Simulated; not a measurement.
# Nd2Au4Ga4, PBE: a self-consistent calculation at fixed positions

Program: an electronic-structure code (development build), plane waves with its own PAW datasets. The cell is a known structure type with other elements put in, at an estimated volume. It was generated, and needn't be a real material.

## Input

Lengths are in Å, energies in eV and positions fractional. Keys for the starting density, mixing and convergence are left out.

```yaml
crystal:
  lattice:
    - [2.26654504, 6.79963614, -5.23403129]
    - [4.5330911, 0.0, 0.0]
    - [-2.26654504, 2.26654605, 5.23403129]
  atoms:
    - { symbol: Nd, position: [0.0, 0.0, 0.0], spin: 3.0 }
    - { symbol: Nd, position: [0.5, 0.0, 0.5], spin: -3.0 }
    - { symbol: Au, position: [0.125, 0.25, 0.625] }
    - { symbol: Au, position: [0.625, 0.25, 0.125] }
    - { symbol: Au, position: [0.375, 0.75, 0.875] }
    - { symbol: Au, position: [0.875, 0.75, 0.375] }
    - { symbol: Ga, position: [0.3105, 0.379, 0.0685] }
    - { symbol: Ga, position: [0.8105, 0.379, 0.5685] }
    - { symbol: Ga, position: [0.1895, 0.621, 0.4315] }
    - { symbol: Ga, position: [0.6895, 0.621, 0.9315] }
kpoints:
  mp_grid: { grid: [2, 4, 3], shift: [0.0, 0.0, 0.5] }
magnetization:
  spin_polarized: true
scf:
  occupations: { method: fermi_dirac }
hamiltonian:
  pseudopotentials: { kind: paw }
  xc: pbe
basis:
  ecutwfc: 420
```

## Result

- Free energy: -82397.5427 eV per cell, -8239.7543 eV per atom (its zero depends on the PAW datasets)
- Energy extrapolated to zero smearing: -82397.3257 eV per cell
- Valence electrons: 156
- k-points at the start of the run: 14
- Spin: collinear
- Total spin moment of the cell: about 0.0 μB

Electrons near each atom are the smooth valence density's integral over a sphere (radii in Å: Nd 1.40, Au 1.40, Ga 1.40). The spheres may overlap, only waves up to 11 Å⁻¹ are summed, and the values aren't ionic charges. The spin moments are the program's own, from other spheres that don't overlap.

| Atom | Electrons | Spin moment, μB |
|---|---|---|
| Nd 1 | 11.41 | 3.44 |
| Nd 2 | 11.41 | -3.44 |
| Au 3 | 17.90 | 0.00 |
| Au 4 | 17.90 | 0.00 |
| Au 5 | 17.90 | 0.00 |
| Au 6 | 17.90 | 0.00 |
| Ga 7 | 12.15 | 0.00 |
| Ga 8 | 12.15 | 0.00 |
| Ga 9 | 12.15 | 0.00 |
| Ga 10 | 12.15 | 0.00 |

Long-wave Fourier components of the smooth valence density, as its integral over the cell times exp(-iG·r), in electrons:

| h k l | d, Å | Re | Im |
|---|---|---|---|
| 1 0 -1 | 5.234 | -40.9 | 0.00 |
| 1 0 1 | 4.160 | -12.5 | 0.00 |
| 0 1 0 | 4.160 | -12.5 | 0.00 |
| 1 1 -1 | 4.160 | -12.5 | 0.00 |
| 2 0 0 | 4.160 | -12.5 | 0.00 |
| 1 -1 1 | 3.205 | 2.16 | 0.00 |
| 2 1 0 | 3.205 | 2.18 | 0.00 |
| 0 0 2 | 2.765 | 34.3 | 0.00 |
| 1 -1 -1 | 2.765 | 34.3 | 0.00 |
| 2 1 -2 | 2.765 | 34.3 | 0.00 |
| 3 0 -1 | 2.765 | 34.3 | 0.00 |
| 1 1 1 | 2.733 | 56.2 | 0.00 |
| 0 1 -2 | 2.733 | 56.1 | 0.00 |
| 2 -1 0 | 2.733 | 56.2 | 0.00 |

This state isn't known to be the ground state. An open f shell has many self-consistent states, and a run often ends in a higher one.
